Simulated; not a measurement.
# Pb2O6Rb4, r2SCAN: a self-consistent calculation at fixed positions

Program: an electronic-structure code (development build), plane waves with its own PAW datasets. The cell is strained, with displaced atoms. It was generated, and needn't be a real material.

## Input

Lengths are in Å, energies in eV and positions fractional. Keys for the starting density, mixing and convergence are left out.

```yaml
crystal:
  lattice:
    - [5.463173, 3.77515, 0.037678]
    - [5.471866, -3.787722, 0.053781]
    - [-0.050725, 0.012917, -6.01355]
  atoms:
    - { symbol: Pb, position: [0.095612, 0.904021, 0.74559] }
    - { symbol: Pb, position: [0.908585, 0.091284, 0.248222] }
    - { symbol: O, position: [0.127721, 0.114287, 0.996947] }
    - { symbol: O, position: [0.87794, 0.872663, 0.492939] }
    - { symbol: O, position: [0.864082, 0.874768, 0.007832] }
    - { symbol: O, position: [0.115827, 0.133052, 0.500809] }
    - { symbol: O, position: [0.386912, 0.6111, 0.807332] }
    - { symbol: O, position: [0.619537, 0.377302, 0.305005] }
    - { symbol: Rb, position: [0.478249, 0.206601, 0.749186] }
    - { symbol: Rb, position: [0.522728, 0.812135, 0.2488] }
    - { symbol: Rb, position: [0.808053, 0.520589, 0.756454] }
    - { symbol: Rb, position: [0.187952, 0.488507, 0.247771] }
kpoints:
  mp_grid: { grid: [3, 3, 3], shift: [0.5, 0.5, 0.0] }
magnetization:
  spin_polarized: false
scf:
  occupations: { method: fermi_dirac }
  lower_state_search: "off"
hamiltonian:
  pseudopotentials: { kind: paw }
  xc: r2scan
basis:
  ecutwfc: 500
```

## Result

- Free energy: -40364.9617 eV per cell, -3363.7468 eV per atom (its zero depends on the PAW datasets)
- Energy extrapolated to zero smearing: -40364.9614 eV per cell
- Valence electrons: 100
- k-points at the start of the run: 14
- Spin: not polarised

Electrons near each atom are the smooth valence density's integral over a sphere (radii in Å: Pb 1.40, O 0.95, Rb 1.40). The spheres may overlap, only waves up to 11 Å⁻¹ are summed, and the values aren't ionic charges.

| Atom | Electrons |
|---|---|
| Pb 1 | 12.13 |
| Pb 2 | 12.22 |
| O 3 | 5.65 |
| O 4 | 5.65 |
| O 5 | 5.63 |
| O 6 | 5.65 |
| O 7 | 5.52 |
| O 8 | 5.52 |
| Rb 9 | 7.49 |
| Rb 10 | 7.48 |
| Rb 11 | 7.48 |
| Rb 12 | 7.48 |

Long-wave Fourier components of the smooth valence density, as its integral over the cell times exp(-iG·r), in electrons:

| h k l | d, Å | Re | Im |
|---|---|---|---|
| 0 1 0 | 6.226 | 17.3 | 0.25 |
| 1 0 0 | 6.213 | 17.9 | 0.43 |
| 0 0 1 | 6.013 | 0.30 | -0.45 |
| 1 1 0 | 5.467 | 21.1 | 0.71 |
| 0 1 -1 | 4.354 | 7.28 | 4.15 |
| 1 0 -1 | 4.334 | -9.63 | -1.51 |
| 1 0 1 | 4.308 | 8.09 | -2.80 |
| 0 1 1 | 4.297 | -7.42 | 1.61 |
| 1 1 -1 | 4.079 | -1.02 | -0.65 |
| 1 1 1 | 4.012 | 0.21 | 0.24 |
| 1 -1 0 | 3.781 | 23.7 | -0.22 |
| 1 2 0 | 3.286 | 4.01 | -1.66 |
| 2 1 0 | 3.280 | 3.86 | -1.24 |
| 1 -1 1 | 3.207 | 23.2 | 3.74 |

This state isn't known to be the ground state.
